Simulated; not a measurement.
# PbOSr3, PBE: a self-consistent calculation at fixed positions

Program: an electronic-structure code (development build), plane waves with its own PAW datasets. The cell is strained, with displaced atoms. It was generated, and needn't be a real material.

## Input

Lengths are in Å, energies in eV and positions fractional. Keys for the starting density, mixing and convergence are left out.

```yaml
crystal:
  lattice:
    - [5.109923, 0.01035, 0.021882]
    - [0.01035, 5.169429, 0.021003]
    - [0.021882, 0.021003, 5.150676]
  atoms:
    - { symbol: Pb, position: [0.005743, 0.994098, 0.002505] }
    - { symbol: O, position: [0.490986, 0.506401, 0.500555] }
    - { symbol: Sr, position: [0.999655, 0.499464, 0.505222] }
    - { symbol: Sr, position: [0.490646, 0.01324, 0.494493] }
    - { symbol: Sr, position: [0.499488, 0.508115, 0.998434] }
kpoints:
  mp_grid: { grid: [4, 4, 4], shift: [0.5, 0.0, 0.5] }
magnetization:
  spin_polarized: false
scf:
  occupations: { method: fermi_dirac }
  lower_state_search: "off"
hamiltonian:
  pseudopotentials: { kind: paw }
  xc: pbe
basis:
  ecutwfc: 420
```

## Result

- Free energy: -23111.2731 eV per cell, -4622.2546 eV per atom (its zero depends on the PAW datasets)
- Energy extrapolated to zero smearing: -23111.2697 eV per cell
- Valence electrons: 50
- k-points at the start of the run: 32
- Spin: not polarised

Electrons near each atom are the smooth valence density's integral over a sphere (radii in Å: Pb 1.40, O 0.95, Sr 1.40). The spheres may overlap, only waves up to 11 Å⁻¹ are summed, and the values aren't ionic charges.

| Atom | Electrons |
|---|---|
| Pb 1 | 12.15 |
| O 2 | 5.62 |
| Sr 3 | 8.09 |
| Sr 4 | 8.08 |
| Sr 5 | 8.09 |

Long-wave Fourier components of the smooth valence density, as the integral over the cell of the density times exp(-iG·r), in electrons:

| h k l | d, Å | Re | Im |
|---|---|---|---|
| 0 1 0 | 5.169 | -1.57 | 0.38 |
| 0 0 1 | 5.150 | -1.57 | -0.10 |
| 1 0 0 | 5.110 | -1.56 | -1.16 |
| 0 1 1 | 3.663 | 8.49 | 0.31 |
| 1 0 1 | 3.643 | 8.40 | 0.43 |
| 1 1 0 | 3.641 | 8.44 | -0.06 |
| 0 1 -1 | 3.634 | 8.47 | 1.49 |
| 1 -1 0 | 3.627 | 8.42 | -0.65 |
| 1 0 -1 | 3.612 | 8.38 | 0.10 |
| 1 1 1 | 2.990 | 16.6 | -0.42 |
| 1 -1 1 | 2.966 | 16.4 | -0.14 |
| 1 -1 -1 | 2.965 | 16.4 | -0.05 |
| 1 1 -1 | 2.957 | 16.4 | -0.33 |
| 0 2 0 | 2.585 | 21.7 | -0.86 |

This state isn't known to be the ground state.
